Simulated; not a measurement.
# I6Y2, PBE: a self-consistent calculation at fixed positions

Program: an electronic-structure code (development build), plane waves with its own PAW datasets. The cell is strained, with displaced atoms. It was generated, and needn't be a real material. It carries a charge of -1 e.

## Input

Lengths are in Å, energies in eV and positions fractional. Keys for the starting density, mixing and convergence are left out.

```yaml
crystal:
  lattice:
    - [7.26253, 0.159733, 0.161106]
    - [-3.492932, 6.288485, -0.206409]
    - [-3.435376, 1.90781, 6.684377]
  atoms:
    - { symbol: I, position: [0.078286, 0.577027, 0.257809], spin: 0.125 }
    - { symbol: I, position: [0.410945, 0.259656, 0.248769], spin: 0.125 }
    - { symbol: I, position: [0.742186, 0.93414, 0.249892], spin: 0.125 }
    - { symbol: I, position: [0.928622, 0.411515, 0.757159], spin: 0.125 }
    - { symbol: I, position: [0.58085, 0.741382, 0.750778], spin: 0.125 }
    - { symbol: I, position: [0.249769, 0.051468, 0.73979], spin: 0.125 }
    - { symbol: "Y", position: [0.182762, 0.834414, 0.491835], spin: 0.125 }
    - { symbol: "Y", position: [0.830512, 0.179157, 0.483839], spin: 0.125 }
kpoints:
  mp_grid: { grid: [3, 3, 3], shift: [0.0, 0.5, 0.5] }
magnetization:
  spin_polarized: true
scf:
  occupations: { method: fermi_dirac, width: 0.0244 }
hamiltonian:
  pseudopotentials: { kind: paw }
  xc: pbe
basis:
  ecutwfc: 420
total_charge: -1.0
```

## Result

- Free energy: -52776.8938 eV per cell, -6597.1117 eV per atom (its zero depends on the PAW datasets)
- Energy extrapolated to zero smearing: -52776.8895 eV per cell
- Valence electrons: 125
- k-points at the start of the run: 14
- Spin: collinear
- Total spin moment of the cell: about 0.5 μB

Electrons near each atom are the smooth valence density's integral over a sphere (radii in Å: I 1.40, Y 1.40). The spheres may overlap, only waves up to 11 Å⁻¹ are summed, and the values aren't ionic charges. The spin moments are the program's own, from other spheres that don't overlap.

| Atom | Electrons | Spin moment, μB |
|---|---|---|
| I 1 | 15.25 | 0.00 |
| I 2 | 15.18 | 0.00 |
| I 3 | 15.22 | 0.00 |
| I 4 | 15.19 | 0.00 |
| I 5 | 15.17 | 0.00 |
| I 6 | 15.23 | 0.00 |
| Y 7 | 9.04 | 0.09 |
| Y 8 | 9.01 | 0.09 |

Long-wave Fourier components of the smooth valence density, as the integral over the cell of the density times exp(-iG·r), in electrons:

| h k l | d, Å | Re | Im |
|---|---|---|---|
| 0 0 1 | 6.798 | -19.1 | -1.36 |
| 1 0 0 | 6.163 | 7.99 | -1.56 |
| 0 1 0 | 6.144 | 8.45 | -0.03 |
| 1 -1 -1 | 5.821 | 7.73 | 1.40 |
| 1 -1 0 | 5.429 | -12.5 | 1.90 |
| 1 0 -1 | 5.389 | -8.96 | 1.80 |
| 0 1 1 | 5.299 | -12.9 | 0.31 |
| 0 1 -1 | 4.060 | -3.18 | -0.54 |
| 1 0 1 | 4.032 | -5.02 | 1.68 |
| 1 -1 -2 | 3.824 | -2.71 | 2.18 |
| 1 1 0 | 3.734 | -20.2 | -2.20 |
| 2 -1 -1 | 3.626 | -13.9 | -1.56 |
| 1 -2 -1 | 3.590 | -32.0 | 1.52 |
| 1 -1 1 | 3.500 | 8.66 | 0.39 |

This state isn't known to be the ground state.
